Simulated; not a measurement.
# Cr2Sb4, r2SCAN +U: a self-consistent calculation at fixed positions

Program: an electronic-structure code (development build), plane waves with its own PAW datasets. The cell is strained, with displaced atoms. It was generated, and needn't be a real material.

## Input

Lengths are in Å, energies in eV and positions fractional. Keys for the starting density, mixing and convergence are left out.

```yaml
crystal:
  lattice:
    - [6.041571, -0.081151, 0.076389]
    - [-0.092545, 6.618668, -0.037342]
    - [0.041461, -0.017772, 3.320044]
  atoms:
    - { symbol: Cr, position: [0.991906, 0.017727, 0.99861], spin: 3.0 }
    - { symbol: Cr, position: [0.496913, 0.490168, 0.419102], spin: 3.0 }
    - { symbol: Sb, position: [0.154029, 0.385628, 0.968935] }
    - { symbol: Sb, position: [0.82002, 0.667817, 0.935822] }
    - { symbol: Sb, position: [0.656857, 0.133699, 0.434448] }
    - { symbol: Sb, position: [0.316496, 0.85194, 0.541303] }
kpoints:
  mp_grid: { grid: [3, 3, 5], shift: [0.0, 0.5, 0.0] }
magnetization:
  spin_polarized: true
scf:
  occupations: { method: fermi_dirac }
hamiltonian:
  pseudopotentials: { kind: paw }
  xc: r2scan
  hubbard:
    projectors: all-electron-ortho-atomic
    sites: [{ species: Cr, l: d, u: 4.88, j: 0.76 }]
basis:
  ecutwfc: 500
```

## Result

- Free energy: -32757.6833 eV per cell, -5459.6139 eV per atom (its zero depends on the PAW datasets)
- Energy extrapolated to zero smearing: -32757.6529 eV per cell
- Valence electrons: 88
- k-points at the start of the run: 23
- Spin: collinear
- Total spin moment of the cell: about 7.0 μB

Electrons near each atom are the smooth valence density's integral over a sphere (radii in Å: Cr 1.40, Sb 1.40). The spheres may overlap, only waves up to 11 Å⁻¹ are summed, and the values aren't ionic charges. The spin moments are the program's own, from other spheres that don't overlap.

| Atom | Electrons | Spin moment, μB |
|---|---|---|
| Cr 1 | 13.40 | 3.51 |
| Cr 2 | 13.32 | 3.62 |
| Sb 3 | 13.25 | -0.15 |
| Sb 4 | 13.25 | -0.12 |
| Sb 5 | 13.27 | -0.15 |
| Sb 6 | 13.21 | -0.14 |

Long-wave Fourier components of the smooth valence density, as the integral over the cell of the density times exp(-iG·r), in electrons:

| h k l | d, Å | Re | Im |
|---|---|---|---|
| 0 1 0 | 6.617 | 0.19 | 1.31 |
| 1 0 0 | 6.038 | 0.44 | 0.41 |
| 1 -1 0 | 4.522 | 8.21 | 2.54 |
| 1 1 0 | 4.401 | 8.85 | 3.28 |
| 0 0 1 | 3.319 | 1.45 | -0.56 |
| 0 2 0 | 3.308 | 12.2 | -0.04 |
| 2 0 0 | 3.019 | 0.53 | -1.69 |
| 0 1 -1 | 2.979 | 3.07 | -0.62 |
| 0 1 1 | 2.954 | -10.0 | 0.65 |
| 1 0 1 | 2.940 | 36.8 | 9.97 |
| 1 -2 0 | 2.935 | -28.7 | -3.15 |
| 1 0 -1 | 2.879 | 30.0 | -6.09 |
| 1 2 0 | 2.869 | 28.3 | -3.23 |
| 2 -1 0 | 2.775 | 20.5 | 8.07 |

This state isn't known to be the ground state.
